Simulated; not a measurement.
# O3TiLa, r2SCAN0: a self-consistent calculation at fixed positions

Program: an electronic-structure code (development build), plane waves with its own PAW datasets. The cell is strained, with displaced atoms. It was generated, and needn't be a real material.

## Input

Lengths are in Å, energies in eV and positions fractional. Keys for the starting density, mixing and convergence are left out.

```yaml
crystal:
  lattice:
    - [4.038346, -0.026343, -0.023664]
    - [-0.026343, 3.819386, -0.069815]
    - [-0.023664, -0.069815, 3.838775]
  atoms:
    - { symbol: O, position: [0.508904, 0.49515, 0.993091] }
    - { symbol: O, position: [0.995582, 0.503261, 0.484319] }
    - { symbol: O, position: [0.502462, 0.009962, 0.490425] }
    - { symbol: Ti, position: [0.510322, 0.514279, 0.500337], spin: 1.0 }
    - { symbol: La, position: [0.000437, 0.000221, 0.993983] }
kpoints:
  mp_grid: { grid: [5, 5, 5], shift: [0, 0, 0] }
magnetization:
  spin_polarized: true
scf:
  occupations: { method: fermi_dirac, width: 0.0157 }
hamiltonian:
  pseudopotentials: { kind: paw }
  xc: r2scan0
basis:
  ecutwfc: 500
```

## Result

- Free energy: -10481.5891 eV per cell, -2096.3178 eV per atom (its zero depends on the PAW datasets)
- Energy extrapolated to zero smearing: -10481.5891 eV per cell
- Valence electrons: 41
- k-points at the start of the run: 63
- Spin: collinear
- Total spin moment of the cell: about 1.0 μB

Electrons near each atom are the smooth valence density's integral over a sphere (radii in Å: O 0.95, Ti 1.40, La 1.40). The spheres may overlap, only waves up to 11 Å⁻¹ are summed, and the values aren't ionic charges. The spin moments are the program's own, from other spheres that don't overlap.

| Atom | Electrons | Spin moment, μB |
|---|---|---|
| O 1 | 5.86 | 0.01 |
| O 2 | 5.81 | 0.02 |
| O 3 | 5.86 | 0.00 |
| Ti 4 | 12.33 | 0.61 |
| La 5 | 8.02 | 0.03 |

Long-wave Fourier components of the smooth valence density, as its integral over the cell times exp(-iG·r), in electrons:

| h k l | d, Å | Re | Im |
|---|---|---|---|
| 1 0 0 | 4.038 | -8.09 | 1.08 |
| 0 0 1 | 3.837 | -8.12 | -0.36 |
| 0 1 0 | 3.817 | -8.13 | 0.39 |
| 1 0 -1 | 2.799 | 6.00 | -0.15 |
| 1 -1 0 | 2.793 | 5.98 | -0.63 |
| 1 0 1 | 2.764 | 5.86 | -0.64 |
| 0 1 -1 | 2.757 | 5.93 | -0.67 |
| 1 1 0 | 2.755 | 5.75 | -0.86 |
| 0 1 1 | 2.658 | 5.38 | -0.47 |
| 1 -1 1 | 2.278 | 7.32 | 0.72 |
| 1 1 -1 | 2.276 | 7.38 | -0.31 |
| 1 -1 -1 | 2.239 | 7.21 | -0.93 |
| 1 1 1 | 2.202 | 7.11 | 1.29 |
| 2 0 0 | 2.019 | 15.5 | -0.90 |

This state isn't known to be the ground state. A hybrid can settle in a wrong state on a partly filled d or f shell, so these values are doubtful.
